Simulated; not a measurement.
# Ba7F16, r2SCAN: a self-consistent calculation at fixed positions

Program: an electronic-structure code (development build), plane waves with its own PAW datasets. The cell is a crystal's, with a point defect. It was generated, and needn't be a real material.

## Input

Lengths are in Å, energies in eV and positions fractional. Keys for the starting density, mixing and convergence are left out.

```yaml
crystal:
  lattice:
    - [0.0, 6.26585962, 6.26585962]
    - [6.26585962, 0.0, 6.26585962]
    - [6.26585962, 6.26585962, 0.0]
  atoms:
    - { symbol: Ba, position: [0.0, 0.0, 0.5] }
    - { symbol: Ba, position: [0.0, 0.5, 0.0] }
    - { symbol: Ba, position: [0.0, 0.5, 0.5] }
    - { symbol: Ba, position: [0.5, 0.0, 0.0] }
    - { symbol: Ba, position: [0.5, 0.0, 0.5] }
    - { symbol: Ba, position: [0.5, 0.5, 0.0] }
    - { symbol: Ba, position: [0.5, 0.5, 0.5] }
    - { symbol: F, position: [0.129662044, 0.129662044, 0.129662044], spin: 0.125 }
    - { symbol: F, position: [0.129662044, 0.129662044, 0.611013869], spin: 0.125 }
    - { symbol: F, position: [0.129662044, 0.611013869, 0.129662044], spin: 0.125 }
    - { symbol: F, position: [0.125, 0.625, 0.625] }
    - { symbol: F, position: [0.611013869, 0.129662044, 0.129662044], spin: 0.125 }
    - { symbol: F, position: [0.625, 0.125, 0.625] }
    - { symbol: F, position: [0.625, 0.625, 0.125] }
    - { symbol: F, position: [0.625, 0.625, 0.625] }
    - { symbol: F, position: [0.375, 0.375, 0.375] }
    - { symbol: F, position: [0.375, 0.375, 0.875] }
    - { symbol: F, position: [0.375, 0.875, 0.375] }
    - { symbol: F, position: [0.388986131, 0.870337956, 0.870337956], spin: 0.125 }
    - { symbol: F, position: [0.875, 0.375, 0.375] }
    - { symbol: F, position: [0.870337956, 0.388986131, 0.870337956], spin: 0.125 }
    - { symbol: F, position: [0.870337956, 0.870337956, 0.388986131], spin: 0.125 }
    - { symbol: F, position: [0.870337956, 0.870337956, 0.870337956], spin: 0.125 }
kpoints:
  mp_grid: { grid: [3, 3, 3], shift: [0.0, 0.0, 0.0] }
magnetization:
  spin_polarized: true
scf:
  occupations: { method: gaussian, width: 0.0275 }
hamiltonian:
  pseudopotentials: { kind: paw }
  xc: r2scan
basis:
  ecutwfc: 500
total_charge: -1
```

## Result

- Free energy: -54744.8665 eV per cell, -2380.2116 eV per atom (its zero depends on the PAW datasets)
- Energy extrapolated to zero smearing: -54744.8629 eV per cell
- Valence electrons: 183
- k-points at the start of the run: 4
- Spin: collinear
- Total spin moment of the cell: about 1.0 μB

Electrons near each atom are the smooth valence density's integral over a sphere (radii in Å: Ba 1.40, F 0.96). The spheres may overlap, only waves up to 11 Å⁻¹ are summed, and the values aren't ionic charges. The spin moments are the program's own, from other spheres that don't overlap.

| Atom | Electrons | Spin moment, μB |
|---|---|---|
| Ba 1 | 7.35 | 0.00 |
| Ba 2 | 7.35 | 0.00 |
| Ba 3 | 7.35 | 0.00 |
| Ba 4 | 7.35 | 0.00 |
| Ba 5 | 7.35 | 0.00 |
| Ba 6 | 7.35 | 0.00 |
| Ba 7 | 7.35 | 0.00 |
| F 8 | 6.67 | 0.12 |
| F 9 | 6.67 | 0.12 |
| F 10 | 6.67 | 0.12 |
| F 11 | 6.73 | 0.00 |
| F 12 | 6.67 | 0.12 |
| F 13 | 6.73 | 0.00 |
| F 14 | 6.73 | 0.00 |
| F 15 | 6.73 | 0.00 |
| F 16 | 6.73 | 0.00 |
| F 17 | 6.73 | 0.00 |
| F 18 | 6.73 | 0.00 |
| F 19 | 6.67 | 0.12 |
| F 20 | 6.73 | 0.00 |
| F 21 | 6.67 | 0.12 |
| F 22 | 6.67 | 0.12 |
| F 23 | 6.67 | 0.12 |

Long-wave Fourier components of the smooth valence density, as its integral over the cell times exp(-iG·r), in electrons:

| h k l | d, Å | Re | Im |
|---|---|---|---|
| 1 1 1 | 7.235 | -9.43 | 0.00 |
| 0 1 0 | 7.235 | -9.43 | 0.00 |
| 1 0 0 | 7.235 | -9.43 | 0.00 |
| 0 0 1 | 7.235 | -9.43 | 0.00 |
| 0 1 1 | 6.266 | -10.5 | 0.00 |
| 1 0 1 | 6.266 | -10.5 | 0.00 |
| 1 1 0 | 6.266 | -10.5 | 0.00 |
| 1 2 1 | 4.431 | -5.52 | 0.00 |
| 2 1 1 | 4.431 | -5.52 | 0.00 |
| 1 1 2 | 4.431 | -5.52 | 0.00 |
| 1 -1 0 | 4.431 | -5.52 | 0.00 |
| 0 1 -1 | 4.431 | -5.52 | 0.00 |
| 1 0 -1 | 4.431 | -5.52 | 0.00 |
| 0 2 1 | 3.779 | -5.13 | 0.00 |

This state isn't known to be the ground state.
